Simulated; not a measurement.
# NbO6Ba2Tb, r2SCAN: a self-consistent calculation at fixed positions

Program: an electronic-structure code (development build), plane waves with its own PAW datasets. The cell matches entry 1528501 of the Crystallography Open Database, at 1.045 times its volume per atom.

## Input

Lengths are in Å, energies in eV and positions fractional. Keys for the starting density, mixing and convergence are left out.

```yaml
crystal:
  lattice:
    - [0.0, 6.072983, 0.0]
    - [6.072983, 0.0, 0.0]
    - [3.036491, 3.036491, -4.303731]
  atoms:
    - { symbol: Nb, position: [0.5, 0.5, 0.0] }
    - { symbol: O, position: [0.292, 0.242, 0.0] }
    - { symbol: O, position: [0.242, 0.708, 0.0] }
    - { symbol: O, position: [0.708, 0.758, 0.0] }
    - { symbol: O, position: [0.758, 0.292, 0.0] }
    - { symbol: Ba, position: [0.75, 0.25, 0.5] }
    - { symbol: Ba, position: [0.25, 0.75, 0.5] }
    - { symbol: O, position: [0.271, 0.271, 0.458] }
    - { symbol: O, position: [0.729, 0.729, 0.542] }
    - { symbol: Tb, position: [0.0, 0.0, 0.0] }
kpoints:
  mp_grid: { grid: [4, 4, 4], shift: [0.0, 0.0, 0.5] }
magnetization:
  spin_polarized: false
scf:
  occupations: { method: fermi_dirac }
  lower_state_search: standard
hamiltonian:
  pseudopotentials: { kind: paw }
  xc: r2scan
basis:
  ecutwfc: 500
```

## Result

- Free energy: -29872.8910 eV per cell, -2987.2891 eV per atom (its zero depends on the PAW datasets)
- Energy extrapolated to zero smearing: -29872.8908 eV per cell
- Valence electrons: 88
- k-points at the start of the run: 32 (the crystal's symmetry wasn't imposed)
- Spin: not polarised

Electrons near each atom are the smooth valence density's integral over a sphere (radii in Å: Nb 1.40, O 0.95, Ba 1.40, Tb 1.40). The spheres may overlap, only waves up to 11 Å⁻¹ are summed, and the values aren't ionic charges.

| Atom | Electrons |
|---|---|
| Nb 1 | 11.93 |
| O 2 | 5.72 |
| O 3 | 5.72 |
| O 4 | 5.72 |
| O 5 | 5.72 |
| Ba 6 | 7.33 |
| Ba 7 | 7.33 |
| O 8 | 5.73 |
| O 9 | 5.73 |
| Tb 10 | 16.85 |

Long-wave Fourier components of the smooth valence density, as the integral over the cell of the density times exp(-iG·r), in electrons:

| h k l | d, Å | Re | Im |
|---|---|---|---|
| 0 1 0 | 4.962 | 1.76 | 0.00 |
| 1 0 0 | 4.962 | 1.76 | 0.00 |
| 0 1 1 | 4.962 | 1.75 | 0.00 |
| 1 0 1 | 4.962 | 1.76 | 0.00 |
| 0 0 1 | 4.304 | 23.2 | 0.00 |
| 1 -1 0 | 4.294 | 22.5 | 0.00 |
| 1 1 1 | 4.294 | 22.5 | 0.00 |
| 1 1 0 | 3.040 | 16.2 | 0.00 |
| 1 -1 1 | 3.040 | 16.2 | 0.00 |
| 1 -1 -1 | 3.040 | 16.2 | 0.00 |
| 1 1 2 | 3.040 | 16.2 | 0.00 |
| 0 2 1 | 3.037 | 17.4 | 0.00 |
| 2 0 1 | 3.037 | 17.4 | 0.00 |
| 0 1 -1 | 2.594 | 6.17 | 0.00 |

This state isn't known to be the ground state. Spin polarisation was switched off, and a magnetic state may lie much lower.
